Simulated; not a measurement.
# B2La2N2Pd2, PBE0: a self-consistent calculation at fixed positions

Program: an electronic-structure code (development build), plane waves with its own PAW datasets. The cell is a known structure type with other elements put in, then strained and with its atoms displaced. It was generated, and needn't be a real material.

## Input

Lengths are in Å, energies in eV and positions fractional. Keys for the starting density, mixing and convergence are left out.

```yaml
crystal:
  lattice:
    - [3.607262, -0.008137, -0.037621]
    - [-0.008137, 3.693967, 0.017237]
    - [-0.077057, 0.035306, 7.708035]
  atoms:
    - { symbol: B, position: [0.744084, 0.737293, 0.444637] }
    - { symbol: B, position: [0.233417, 0.248807, 0.564464] }
    - { symbol: La, position: [0.240936, 0.253359, 0.175196] }
    - { symbol: La, position: [0.767313, 0.74312, 0.825925] }
    - { symbol: "N", position: [0.749293, 0.745369, 0.187245] }
    - { symbol: "N", position: [0.239731, 0.251484, 0.831296] }
    - { symbol: Pd, position: [0.747194, 0.267005, 0.502065] }
    - { symbol: Pd, position: [0.251465, 0.7437, 0.501939] }
kpoints:
  mp_grid: { grid: [3, 3, 1], shift: [0, 0, 0] }
magnetization:
  spin_polarized: false
scf:
  occupations: { method: fermi_dirac }
hamiltonian:
  pseudopotentials: { kind: paw }
  xc: pbe0
basis:
  ecutwfc: 420
```

## Result

The hybrid ran on the mesh above. Its free energy and density were then corrected to a 5×5×3 mesh, by adding the change that a PBE run showed between the two meshes.

- Free energy: -27535.2836 eV per cell, -3441.9104 eV per atom (its zero depends on the PAW datasets)
- Valence electrons: 74
- k-points at the start of the run: 5
- Spin: not polarised

Electrons near each atom are the smooth valence density's integral over a sphere (radii in Å: B 1.15, La 1.40, N 1.02, Pd 1.40). The spheres may overlap, only waves up to 11 Å⁻¹ are summed, and the values aren't ionic charges.

| Atom | Electrons |
|---|---|
| B 1 | 4.23 |
| B 2 | 4.06 |
| La 3 | 8.31 |
| La 4 | 8.31 |
| N 5 | 4.77 |
| N 6 | 4.77 |
| Pd 7 | 18.88 |
| Pd 8 | 18.85 |

Long-wave Fourier components of the smooth valence density, as its integral over the cell times exp(-iG·r), in electrons:

| h k l | d, Å | Re | Im |
|---|---|---|---|
| 0 0 1 | 7.707 | -25.8 | 0.30 |
| 0 0 2 | 3.853 | 18.2 | -0.23 |
| 0 1 0 | 3.694 | -2.61 | 0.06 |
| 1 0 0 | 3.607 | 0.88 | -0.01 |
| 0 1 1 | 3.343 | 1.22 | -0.47 |
| 0 1 -1 | 3.319 | 2.28 | -0.47 |
| 1 0 -1 | 3.292 | 1.16 | -0.93 |
| 1 0 1 | 3.241 | 0.31 | 0.10 |
| 0 1 2 | 2.679 | -3.20 | -0.44 |
| 1 0 -2 | 2.660 | 1.05 | -0.67 |
| 0 1 -2 | 2.654 | 0.26 | -0.36 |
| 1 0 2 | 2.607 | -2.13 | -0.22 |
| 1 -1 0 | 2.586 | -6.27 | -0.78 |
| 1 1 0 | 2.575 | 6.29 | -1.06 |

This state isn't known to be the ground state.
